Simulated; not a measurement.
# LaGe2Au2, r2SCAN: a self-consistent calculation at fixed positions

Program: an electronic-structure code (development build), plane waves with its own PAW datasets. The cell is a known structure type with other elements put in, then strained and with its atoms displaced. It was generated, and needn't be a real material.

## Input

Lengths are in Å, energies in eV and positions fractional. Keys for the starting density, mixing and convergence are left out.

```yaml
crystal:
  lattice:
    - [-0.019963, 4.520958, 0.014139]
    - [4.334069, -0.019963, -0.003092]
    - [2.160682, 2.233903, -5.146287]
  atoms:
    - { symbol: La, position: [0.006071, 0.031736, 0.990705] }
    - { symbol: Ge, position: [0.405502, 0.454717, 0.223685] }
    - { symbol: Ge, position: [0.60843, 0.593462, 0.761566] }
    - { symbol: Au, position: [0.773028, 0.27264, 0.477476] }
    - { symbol: Au, position: [0.281578, 0.704091, 0.504154] }
kpoints:
  mp_grid: { grid: [4, 5, 4], shift: [0.5, 0.5, 0.0] }
magnetization:
  spin_polarized: false
scf:
  occupations: { method: fermi_dirac, width: 0.0574 }
  lower_state_search: "off"
hamiltonian:
  pseudopotentials: { kind: paw }
  xc: r2scan
basis:
  ecutwfc: 500
```

## Result

- Free energy: -41199.6098 eV per cell, -8239.9220 eV per atom (its zero depends on the PAW datasets)
- Energy extrapolated to zero smearing: -41199.6015 eV per cell
- Valence electrons: 77
- k-points at the start of the run: 40
- Spin: not polarised

Electrons near each atom are the smooth valence density's integral over a sphere (radii in Å: La 1.40, Ge 1.40, Au 1.40). The spheres may overlap, only waves up to 11 Å⁻¹ are summed, and the values aren't ionic charges.

| Atom | Electrons |
|---|---|
| La 1 | 8.18 |
| Ge 2 | 13.43 |
| Ge 3 | 13.25 |
| Au 4 | 18.06 |
| Au 5 | 18.15 |

Long-wave Fourier components of the smooth valence density, as its integral over the cell times exp(-iG·r), in electrons:

| h k l | d, Å | Re | Im |
|---|---|---|---|
| 0 0 1 | 5.152 | -21.4 | -1.27 |
| 1 0 0 | 4.149 | -12.8 | 0.72 |
| 1 0 1 | 4.130 | -6.20 | -0.29 |
| 0 1 1 | 3.997 | -2.13 | 0.88 |
| 0 1 0 | 3.993 | -20.3 | 1.39 |
| 1 -1 0 | 3.143 | 0.51 | 8.56 |
| 1 1 1 | 3.115 | -1.88 | -2.50 |
| 1 0 -1 | 2.743 | 11.1 | -0.86 |
| 1 0 2 | 2.727 | 10.8 | 1.05 |
| 0 1 2 | 2.694 | 16.3 | -1.27 |
| 0 1 -1 | 2.690 | 14.8 | -1.80 |
| 1 -1 -1 | 2.689 | 21.6 | -6.01 |
| 1 -1 1 | 2.676 | 28.2 | -2.15 |
| 1 1 0 | 2.669 | 31.9 | -4.42 |

This state isn't known to be the ground state.
